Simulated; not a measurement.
# CH4, PBE: a self-consistent calculation at fixed positions

Program: an electronic-structure code (development build), plane waves with its own PAW datasets. The system is an isolated atom, molecule or cluster in a periodic box.

## Input

Lengths are in Å, energies in eV and positions fractional. Keys for the starting density, mixing and convergence are left out.

```yaml
crystal:
  lattice:
    - [10.086399, 0.0, 0.0]
    - [0.0, 9.873643, 0.0]
    - [0.0, 0.0, 10.020129]
  atoms:
    - { symbol: C, position: [0.465614084, 0.485309662, 0.483740473] }
    - { symbol: H, position: [0.583653031, 0.503947905, 0.454687311] }
    - { symbol: H, position: [0.471059242, 0.425318336, 0.580899465] }
    - { symbol: H, position: [0.427011397, 0.574681664, 0.509577598] }
    - { symbol: H, position: [0.416346969, 0.44408007, 0.419100535] }
kpoints:
  mp_grid: { grid: [1, 1, 1], shift: [0.0, 0.0, 0.0] }
magnetization:
  spin_polarized: false
scf:
  occupations: { method: fermi_dirac }
  lower_state_search: "off"
hamiltonian:
  pseudopotentials: { kind: paw }
  xc: pbe
basis:
  ecutwfc: 420
```

## Result

- Free energy: -314.4339 eV per cell, -62.8868 eV per atom (its zero depends on the PAW datasets)
- Energy extrapolated to zero smearing: -314.4339 eV per cell
- Valence electrons: 8
- k-points at the start of the run: 1
- Spin: not polarised

Electrons near each atom are the smooth valence density's integral over a sphere (radii in Å: C 1.06, H 0.66). The spheres may overlap, only waves up to 11 Å⁻¹ are summed, and the values aren't ionic charges.

| Atom | Electrons |
|---|---|
| C 1 | 4.71 |
| H 2 | 0.72 |
| H 3 | 0.81 |
| H 4 | 1.00 |
| H 5 | 1.13 |

Long-wave Fourier components of the smooth valence density, as its integral over the cell times exp(-iG·r), in electrons:

| h k l | d, Å | Re | Im |
|---|---|---|---|
| 1 0 0 | 10.086 | -7.22 | -1.40 |
| 0 0 1 | 10.020 | -7.36 | -0.60 |
| 0 1 0 | 9.874 | -7.37 | -0.66 |
| 1 0 1 | 7.109 | 6.59 | 1.79 |
| 1 0 -1 | 7.109 | 6.71 | 0.79 |
| 1 1 0 | 7.056 | 6.52 | 1.88 |
| 1 -1 0 | 7.056 | 6.78 | 0.64 |
| 0 1 1 | 7.033 | 6.79 | 1.15 |
| 0 1 -1 | 7.033 | 6.80 | -0.05 |
| 1 1 1 | 5.769 | -5.99 | -2.13 |
| 1 1 -1 | 5.769 | -6.09 | -1.23 |
| 1 -1 1 | 5.769 | -6.17 | -1.19 |
| 1 -1 -1 | 5.769 | -6.31 | -0.09 |
| 2 0 0 | 5.043 | 5.25 | 2.36 |

This state isn't known to be the ground state.
